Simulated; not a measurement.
# V4In2, a composed functional: a self-consistent calculation at fixed positions

Program: an electronic-structure code (development build), plane waves with its own PAW datasets. The cell is a known structure type with other elements put in, at an estimated volume. It was generated, and needn't be a real material.

## Input

Lengths are in Å, energies in eV and positions fractional. Keys for the starting density, mixing and convergence are left out.

```yaml
crystal:
  lattice:
    - [4.477949, 0.0, 0.0]
    - [-2.238974, 3.878019, 0.0]
    - [0.0, 0.0, 5.420785]
  atoms:
    - { symbol: V, position: [0.3333, 0.6667, 0.75], spin: 2.0 }
    - { symbol: V, position: [0.6666, 0.3333, 0.25], spin: 2.0 }
    - { symbol: V, position: [0.0, 0.0, 0.0], spin: 2.0 }
    - { symbol: V, position: [0.0, 0.0, 0.5], spin: 2.0 }
    - { symbol: In, position: [0.3333, 0.6667, 0.25] }
    - { symbol: In, position: [0.6666, 0.3333, 0.75] }
kpoints:
  mp_grid: { grid: [5, 5, 4], shift: [0, 0, 0] }
magnetization:
  spin_polarized: true
scf:
  occupations: { method: gaussian, width: 0.0102 }
hamiltonian:
  pseudopotentials: { kind: paw }
  xc:
    exchange: pbe
    correlation: pbe
    exx: { coeff: 0.236, omega: 0.175 }
basis:
  ecutwfc: 420
```

## Result

- Free energy: -22847.0322 eV per cell, -3807.8387 eV per atom (its zero depends on the PAW datasets)
- Energy extrapolated to zero smearing: -22847.0321 eV per cell
- Valence electrons: 78
- k-points at the start of the run: 27
- Spin: collinear
- Total spin moment of the cell: about 0.3 μB

Electrons near each atom are the smooth valence density's integral over a sphere (radii in Å: V 1.40, In 1.40). The spheres may overlap, only waves up to 11 Å⁻¹ are summed, and the values aren't ionic charges. The spin moments are the program's own, from other spheres that don't overlap.

| Atom | Electrons | Spin moment, μB |
|---|---|---|
| V 1 | 12.30 | 2.16 |
| V 2 | 12.30 | 2.16 |
| V 3 | 12.13 | -2.04 |
| V 4 | 12.13 | -2.04 |
| In 5 | 11.97 | 0.01 |
| In 6 | 11.97 | 0.01 |

Long-wave Fourier components of the smooth valence density, as its integral over the cell times exp(-iG·r), in electrons:

| h k l | d, Å | Re | Im |
|---|---|---|---|
| 0 1 0 | 3.878 | 0.57 | 0.00 |
| 1 0 0 | 3.878 | 0.56 | -0.01 |
| 1 -1 0 | 3.878 | 0.56 | -0.01 |
| 0 1 1 | 3.154 | -1.32 | 0.00 |
| 0 1 -1 | 3.154 | 1.32 | 0.00 |
| 1 0 1 | 3.154 | 1.30 | 0.00 |
| 1 0 -1 | 3.154 | -1.30 | 0.00 |
| 1 -1 1 | 3.154 | -1.27 | 0.00 |
| 1 -1 -1 | 3.154 | 1.27 | 0.00 |
| 0 0 2 | 2.710 | -13.9 | 0.00 |
| 1 1 0 | 2.239 | 36.7 | 0.01 |
| 1 -2 0 | 2.239 | 36.6 | 0.01 |
| 2 -1 0 | 2.239 | 36.5 | 0.01 |
| 0 1 2 | 2.222 | 24.7 | 0.00 |

This state isn't known to be the ground state.
